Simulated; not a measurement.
# O12Ti4Co4, PBE +U: a self-consistent calculation at fixed positions

Program: an electronic-structure code (development build), plane waves with its own PAW datasets. The cell matches entry 1535275 of the Crystallography Open Database, at 1.010 times its volume per atom.

## Input

Lengths are in Å, energies in eV and positions fractional. Keys for the starting density, mixing and convergence are left out.

```yaml
crystal:
  lattice:
    - [11.00890264, 0.0, 0.0]
    - [3.17058804, 4.49959296, 0.0]
    - [3.17058804, 1.64453259, 4.18829948]
  atoms:
    - { symbol: O, position: [0.245, 0.87, 0.28] }
    - { symbol: O, position: [0.745, 0.87, 0.28] }
    - { symbol: O, position: [0.14, 0.49, 0.87] }
    - { symbol: O, position: [0.64, 0.49, 0.87] }
    - { symbol: O, position: [0.435, 0.28, 0.49] }
    - { symbol: O, position: [0.935, 0.28, 0.49] }
    - { symbol: O, position: [0.255, 0.13, 0.72] }
    - { symbol: O, position: [0.755, 0.13, 0.72] }
    - { symbol: O, position: [0.36, 0.51, 0.13] }
    - { symbol: O, position: [0.86, 0.51, 0.13] }
    - { symbol: O, position: [0.065, 0.72, 0.51] }
    - { symbol: O, position: [0.565, 0.72, 0.51] }
    - { symbol: Ti, position: [0.0755, 0.151, 0.151], spin: 1.0 }
    - { symbol: Ti, position: [0.5755, 0.151, 0.151], spin: -1.0 }
    - { symbol: Ti, position: [0.4245, 0.849, 0.849], spin: 1.0 }
    - { symbol: Ti, position: [0.9245, 0.849, 0.849], spin: -1.0 }
    - { symbol: Co, position: [0.175, 0.35, 0.35], spin: 3.0 }
    - { symbol: Co, position: [0.675, 0.35, 0.35], spin: -3.0 }
    - { symbol: Co, position: [0.325, 0.65, 0.65], spin: 3.0 }
    - { symbol: Co, position: [0.825, 0.65, 0.65], spin: -3.0 }
kpoints:
  mp_grid: { grid: [2, 4, 4], shift: [0.0, 0.5, 0.5] }
magnetization:
  spin_polarized: true
scf:
  occupations: { method: fermi_dirac }
hamiltonian:
  pseudopotentials: { kind: paw }
  xc: pbe
  hubbard:
    projectors: all-electron-ortho-atomic
    sites:
      - { species: Co, l: d, u: 2.76, j: 0.72 }
      - { species: Ti, l: d, u: 5.85, j: 0.65 }
basis:
  ecutwfc: 420
```

## Result

- Free energy: -37282.8808 eV per cell, -1864.1440 eV per atom (its zero depends on the PAW datasets)
- Energy extrapolated to zero smearing: -37282.8690 eV per cell
- Valence electrons: 188
- k-points at the start of the run: 16 (the crystal's symmetry wasn't imposed)
- Spin: collinear
- Total spin moment of the cell: about 0.0 μB

Electrons near each atom are the smooth valence density's integral over a sphere (radii in Å: O 0.95, Ti 1.40, Co 1.39). The spheres may overlap, only waves up to 11 Å⁻¹ are summed, and the values aren't ionic charges. The spin moments are the program's own, from other spheres that don't overlap.

| Atom | Electrons | Spin moment, μB |
|---|---|---|
| O 1 | 5.78 | 0.08 |
| O 2 | 5.78 | -0.08 |
| O 3 | 5.78 | 0.09 |
| O 4 | 5.78 | -0.09 |
| O 5 | 5.78 | 0.01 |
| O 6 | 5.78 | -0.01 |
| O 7 | 5.78 | 0.08 |
| O 8 | 5.78 | -0.08 |
| O 9 | 5.78 | 0.09 |
| O 10 | 5.78 | -0.09 |
| O 11 | 5.78 | 0.01 |
| O 12 | 5.78 | -0.01 |
| Ti 13 | 12.47 | 0.01 |
| Ti 14 | 12.47 | -0.01 |
| Ti 15 | 12.47 | 0.01 |
| Ti 16 | 12.47 | -0.01 |
| Co 17 | 16.18 | 2.43 |
| Co 18 | 16.18 | -2.43 |
| Co 19 | 16.18 | 2.43 |
| Co 20 | 16.18 | -2.43 |

Long-wave Fourier components of the smooth valence density, as its integral over the cell times exp(-iG·r), in electrons:

| h k l | d, Å | Re | Im |
|---|---|---|---|
| 2 1 1 | 4.662 | -21.1 | 0.00 |
| 2 0 0 | 4.188 | -23.5 | 0.00 |
| 0 0 1 | 4.188 | -23.5 | 0.00 |
| 0 1 0 | 4.188 | -23.4 | 0.00 |
| 0 1 1 | 3.718 | -26.4 | 0.00 |
| 2 1 0 | 3.718 | -26.4 | 0.00 |
| 2 0 1 | 3.718 | -26.3 | 0.00 |
| 4 1 1 | 2.735 | -49.9 | 0.00 |
| 2 1 2 | 2.735 | -50.0 | 0.00 |
| 2 2 1 | 2.735 | -49.9 | 0.00 |
| 2 0 -1 | 2.534 | 49.0 | 0.00 |
| 2 -1 0 | 2.534 | 49.0 | 0.00 |
| 0 1 -1 | 2.534 | 49.0 | 0.00 |
| 2 2 2 | 2.359 | 6.92 | 0.00 |

This state isn't known to be the ground state.
